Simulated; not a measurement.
# SrHfO3, r2SCAN: a self-consistent calculation at fixed positions

Program: an electronic-structure code (development build), plane waves with its own PAW datasets. The cell matches entry 1010425 of the Crystallography Open Database, at 1.039 times its volume per atom.

## Input

Lengths are in Å, energies in eV and positions fractional. Keys for the starting density, mixing and convergence are left out.

```yaml
crystal:
  lattice:
    - [4.121432, 0.0, 0.0]
    - [0.0, 4.121432, 0.0]
    - [0.0, 0.0, 4.121432]
  atoms:
    - { symbol: Sr, position: [0.0, 0.0, 0.0] }
    - { symbol: Hf, position: [0.5, 0.5, 0.5] }
    - { symbol: O, position: [0.5, 0.5, 0.0] }
    - { symbol: O, position: [0.0, 0.5, 0.5] }
    - { symbol: O, position: [0.5, 0.0, 0.5] }
kpoints:
  mp_grid: { grid: [5, 5, 5], shift: [0.5, 0.5, 0.5] }
magnetization:
  spin_polarized: false
scf:
  occupations: { method: fermi_dirac, width: 0.0933 }
  lower_state_search: "off"
hamiltonian:
  pseudopotentials: { kind: paw }
  xc: r2scan
basis:
  ecutwfc: 500
```

## Result

- Free energy: -21004.1996 eV per cell, -4200.8399 eV per atom (its zero depends on the PAW datasets)
- Energy extrapolated to zero smearing: -21004.1996 eV per cell
- Valence electrons: 54
- k-points at the start of the run: 10
- Spin: not polarised

Electrons near each atom are the smooth valence density's integral over a sphere (radii in Å: Sr 1.40, Hf 1.40, O 0.95). The spheres may overlap, only waves up to 11 Å⁻¹ are summed, and the values aren't ionic charges.

| Atom | Electrons |
|---|---|
| Sr 1 | 7.94 |
| Hf 2 | 24.54 |
| O 3 | 5.79 |
| O 4 | 5.79 |
| O 5 | 5.79 |

Long-wave Fourier components of the smooth valence density, as its integral over the cell times exp(-iG·r), in electrons:

| h k l | d, Å | Re | Im |
|---|---|---|---|
| 0 0 1 | 4.121 | -19.5 | 0.00 |
| 0 1 0 | 4.121 | -19.5 | 0.00 |
| 1 0 0 | 4.121 | -19.5 | 0.00 |
| 0 1 1 | 2.914 | 17.0 | 0.00 |
| 0 1 -1 | 2.914 | 17.0 | 0.00 |
| 1 0 1 | 2.914 | 17.0 | 0.00 |
| 1 0 -1 | 2.914 | 17.0 | 0.00 |
| 1 1 0 | 2.914 | 17.0 | 0.00 |
| 1 -1 0 | 2.914 | 17.0 | 0.00 |
| 1 1 1 | 2.380 | 0.09 | 0.00 |
| 1 1 -1 | 2.380 | 0.09 | 0.00 |
| 1 -1 1 | 2.380 | 0.09 | 0.00 |
| 1 -1 -1 | 2.380 | 0.09 | 0.00 |
| 0 0 2 | 2.061 | 24.7 | 0.00 |

This state isn't known to be the ground state.
